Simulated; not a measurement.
# In8Hf2Yb2, PBE: a self-consistent calculation at fixed positions

Program: an electronic-structure code (development build), plane waves with its own PAW datasets. The cell is a known structure type with other elements put in, then strained and with its atoms displaced. It was generated, and needn't be a real material.

## Input

Lengths are in Å, energies in eV and positions fractional. Keys for the starting density, mixing and convergence are left out.

```yaml
crystal:
  lattice:
    - [4.541132, 0.0019, 9.0e-05]
    - [2.267029, -8.370368, -0.001609]
    - [-0.000152, -0.001502, -7.603222]
  atoms:
    - { symbol: In, position: [0.489308, 0.002728, 0.981519] }
    - { symbol: In, position: [0.515642, 0.98751, 0.504806] }
    - { symbol: Hf, position: [0.774066, 0.461596, 0.764328] }
    - { symbol: Hf, position: [0.221776, 0.546088, 0.247756] }
    - { symbol: In, position: [0.340528, 0.356772, 0.969871] }
    - { symbol: In, position: [0.693645, 0.632771, 0.433427] }
    - { symbol: In, position: [0.638691, 0.648509, 0.052679] }
    - { symbol: In, position: [0.306908, 0.361492, 0.54892] }
    - { symbol: Yb, position: [0.143685, 0.733313, 0.75048] }
    - { symbol: Yb, position: [0.857956, 0.269734, 0.240814] }
    - { symbol: In, position: [0.913708, 0.136389, 0.732923] }
    - { symbol: In, position: [0.064024, 0.864332, 0.244764] }
kpoints:
  mp_grid: { grid: [4, 2, 3], shift: [0.0, 0.5, 0.5] }
magnetization:
  spin_polarized: false
scf:
  occupations: { method: fermi_dirac }
  lower_state_search: "off"
hamiltonian:
  pseudopotentials: { kind: paw }
  xc: pbe
basis:
  ecutwfc: 420
```

## Result

- Free energy: -103814.6228 eV per cell, -8651.2186 eV per atom (its zero depends on the PAW datasets)
- Energy extrapolated to zero smearing: -103814.4635 eV per cell
- Valence electrons: 204
- k-points at the start of the run: 12
- Spin: not polarised

Electrons near each atom are the smooth valence density's integral over a sphere (radii in Å: In 1.40, Hf 1.40, Yb 1.40). The spheres may overlap, only waves up to 11 Å⁻¹ are summed, and the values aren't ionic charges.

| Atom | Electrons |
|---|---|
| In 1 | 11.42 |
| In 2 | 11.41 |
| Hf 3 | 24.14 |
| Hf 4 | 24.31 |
| In 5 | 11.75 |
| In 6 | 11.73 |
| In 7 | 11.77 |
| In 8 | 11.66 |
| Yb 9 | 22.01 |
| Yb 10 | 22.02 |
| In 11 | 11.54 |
| In 12 | 11.55 |

Long-wave Fourier components of the smooth valence density, as its integral over the cell times exp(-iG·r), in electrons:

| h k l | d, Å | Re | Im |
|---|---|---|---|
| 0 1 0 | 8.371 | -43.1 | 1.84 |
| 0 0 1 | 7.603 | 3.65 | -1.25 |
| 0 1 1 | 5.629 | -5.68 | 2.43 |
| 0 1 -1 | 5.627 | 0.81 | -4.39 |
| 1 0 0 | 4.384 | 10.8 | 0.69 |
| 1 1 0 | 4.382 | 15.7 | 0.10 |
| 0 2 0 | 4.186 | 7.03 | 0.24 |
| 0 0 2 | 3.802 | -47.4 | -0.71 |
| 1 0 -1 | 3.798 | 4.84 | 0.86 |
| 1 0 1 | 3.797 | -12.6 | -1.72 |
| 1 1 1 | 3.797 | 13.6 | -2.99 |
| 1 1 -1 | 3.796 | -6.42 | -2.07 |
| 0 2 1 | 3.667 | -5.88 | 2.87 |
| 0 2 -1 | 3.666 | 3.20 | -1.58 |

This state isn't known to be the ground state.
